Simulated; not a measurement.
# B8Mo2Th2, r2SCAN: a self-consistent calculation at fixed positions

Program: an electronic-structure code (development build), plane waves with its own PAW datasets. The cell is disordered. It was generated, and needn't be a real material.

## Input

Lengths are in Å, energies in eV and positions fractional. Keys for the starting density, mixing and convergence are left out.

```yaml
crystal:
  lattice:
    - [6.083022, -0.759476, 0.420699]
    - [-0.167823, 5.022012, 0.251858]
    - [-0.044354, 0.103455, 4.49415]
  atoms:
    - { symbol: B, position: [0.330363, 0.823636, 0.243485] }
    - { symbol: B, position: [0.90357, 0.265029, 0.905173] }
    - { symbol: Mo, position: [0.662992, 0.5395, 0.119996] }
    - { symbol: Mo, position: [0.522398, 0.104546, 0.902843] }
    - { symbol: B, position: [0.96727, 0.946247, 0.024637] }
    - { symbol: B, position: [0.110397, 0.668918, 0.054598] }
    - { symbol: B, position: [0.72015, 0.952794, 0.237266] }
    - { symbol: B, position: [0.39105, 0.67694, 0.910866] }
    - { symbol: B, position: [0.576946, 0.825588, 0.577259] }
    - { symbol: B, position: [0.310924, 0.884236, 0.621436] }
    - { symbol: Th, position: [0.936295, 0.68795, 0.57903] }
    - { symbol: Th, position: [0.201913, 0.258742, 0.317248] }
kpoints:
  mp_grid: { grid: [3, 4, 4], shift: [0.5, 0.5, 0.0] }
magnetization:
  spin_polarized: false
scf:
  occupations: { method: fermi_dirac, width: 0.112 }
  lower_state_search: "off"
hamiltonian:
  pseudopotentials: { kind: paw }
  xc: r2scan
basis:
  ecutwfc: 500
```

## Result

- Free energy: -37668.9378 eV per cell, -3139.0782 eV per atom (its zero depends on the PAW datasets)
- Energy extrapolated to zero smearing: -37668.8272 eV per cell
- Valence electrons: 76
- k-points at the start of the run: 24
- Spin: not polarised

Electrons near each atom are the smooth valence density's integral over a sphere (radii in Å: B 1.15, Mo 1.40, Th 1.40). The spheres may overlap, only waves up to 11 Å⁻¹ are summed, and the values aren't ionic charges.

| Atom | Electrons |
|---|---|
| B 1 | 3.46 |
| B 2 | 2.96 |
| Mo 3 | 13.17 |
| Mo 4 | 13.38 |
| B 5 | 3.41 |
| B 6 | 3.39 |
| B 7 | 3.30 |
| B 8 | 3.51 |
| B 9 | 3.33 |
| B 10 | 3.67 |
| Th 11 | 9.22 |
| Th 12 | 8.98 |

Long-wave Fourier components of the smooth valence density, as its integral over the cell times exp(-iG·r), in electrons:

| h k l | d, Å | Re | Im |
|---|---|---|---|
| 1 0 0 | 6.058 | -7.46 | 4.72 |
| 0 1 0 | 4.955 | 0.50 | 4.20 |
| 0 0 1 | 4.473 | 11.8 | -4.74 |
| 1 -1 0 | 4.171 | -0.69 | -10.8 |
| 1 0 1 | 3.721 | -12.1 | 5.24 |
| 1 1 0 | 3.569 | -8.97 | -1.94 |
| 1 0 -1 | 3.487 | -10.3 | 8.08 |
| 0 1 1 | 3.466 | -1.21 | 2.44 |
| 0 1 -1 | 3.191 | 0.24 | -11.9 |
| 1 -1 -1 | 3.086 | -4.42 | 8.10 |
| 2 0 0 | 3.029 | 3.49 | -6.14 |
| 1 -1 1 | 3.016 | -1.69 | -14.7 |
| 1 1 1 | 2.937 | -2.39 | -2.67 |
| 2 -1 0 | 2.788 | 10.0 | 5.30 |

This state isn't known to be the ground state.
